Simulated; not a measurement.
# CsCaH3, PBE with spin-orbit coupling: a self-consistent calculation at fixed positions

Program: an electronic-structure code (development build), plane waves with its own PAW datasets. The cell is a known structure type with other elements put in, at an estimated volume. It was generated, and needn't be a real material.

## Input

Lengths are in Å, energies in eV and positions fractional. Keys for the starting density, mixing and convergence are left out.

```yaml
crystal:
  lattice:
    - [4.538675, 0.0, 0.0]
    - [0.0, 4.538675, 0.0]
    - [0.0, 0.0, 4.538675]
  atoms:
    - { symbol: Cs, position: [0.0, 0.0, 0.0] }
    - { symbol: Ca, position: [0.5, 0.5, 0.5] }
    - { symbol: H, position: [0.0, 0.5, 0.5] }
    - { symbol: H, position: [0.5, 0.0, 0.5] }
    - { symbol: H, position: [0.5, 0.5, 0.0] }
kpoints:
  mp_grid: { grid: [4, 4, 4], shift: [0.0, 0.0, 0.0] }
magnetization:
  noncollinear: true
  spin_orbit: true
scf:
  occupations: { method: fermi_dirac }
hamiltonian:
  pseudopotentials: { kind: paw_fr }
  xc: pbe
basis:
  ecutwfc: 420
```

## Result

- Free energy: -7541.4769 eV per cell, -1508.2954 eV per atom (its zero depends on the PAW datasets)
- Energy extrapolated to zero smearing: -7541.4769 eV per cell
- Valence electrons: 22
- k-points at the start of the run: 10
- Spin: spinor wavefunctions, with every site's spin moment under 0.01 μB

Electrons near each atom are the smooth valence density's integral over a sphere (radii in Å: Cs 1.40, Ca 1.40, H 0.66). The spheres may overlap, only waves up to 11 Å⁻¹ are summed, and the values aren't ionic charges.

| Atom | Electrons |
|---|---|
| Cs 1 | 6.70 |
| Ca 2 | 8.43 |
| H 3 | 0.65 |
| H 4 | 0.65 |
| H 5 | 0.65 |

Long-wave Fourier components of the smooth valence density, as its integral over the cell times exp(-iG·r), in electrons:

| h k l | d, Å | Re | Im |
|---|---|---|---|
| 0 0 1 | 4.539 | -2.98 | 0.00 |
| 0 1 0 | 4.539 | -2.98 | 0.00 |
| 1 0 0 | 4.539 | -2.98 | 0.00 |
| 0 1 1 | 3.209 | 8.44 | 0.00 |
| 0 1 -1 | 3.209 | 8.44 | 0.00 |
| 1 0 1 | 3.209 | 8.44 | 0.00 |
| 1 0 -1 | 3.209 | 8.44 | 0.00 |
| 1 1 0 | 3.209 | 8.44 | 0.00 |
| 1 -1 0 | 3.209 | 8.44 | 0.00 |
| 1 1 1 | 2.620 | -0.65 | 0.00 |
| 1 1 -1 | 2.620 | -0.65 | 0.00 |
| 1 -1 1 | 2.620 | -0.65 | 0.00 |
| 1 -1 -1 | 2.620 | -0.65 | 0.00 |
| 0 0 2 | 2.269 | 7.42 | 0.00 |

This state isn't known to be the ground state.
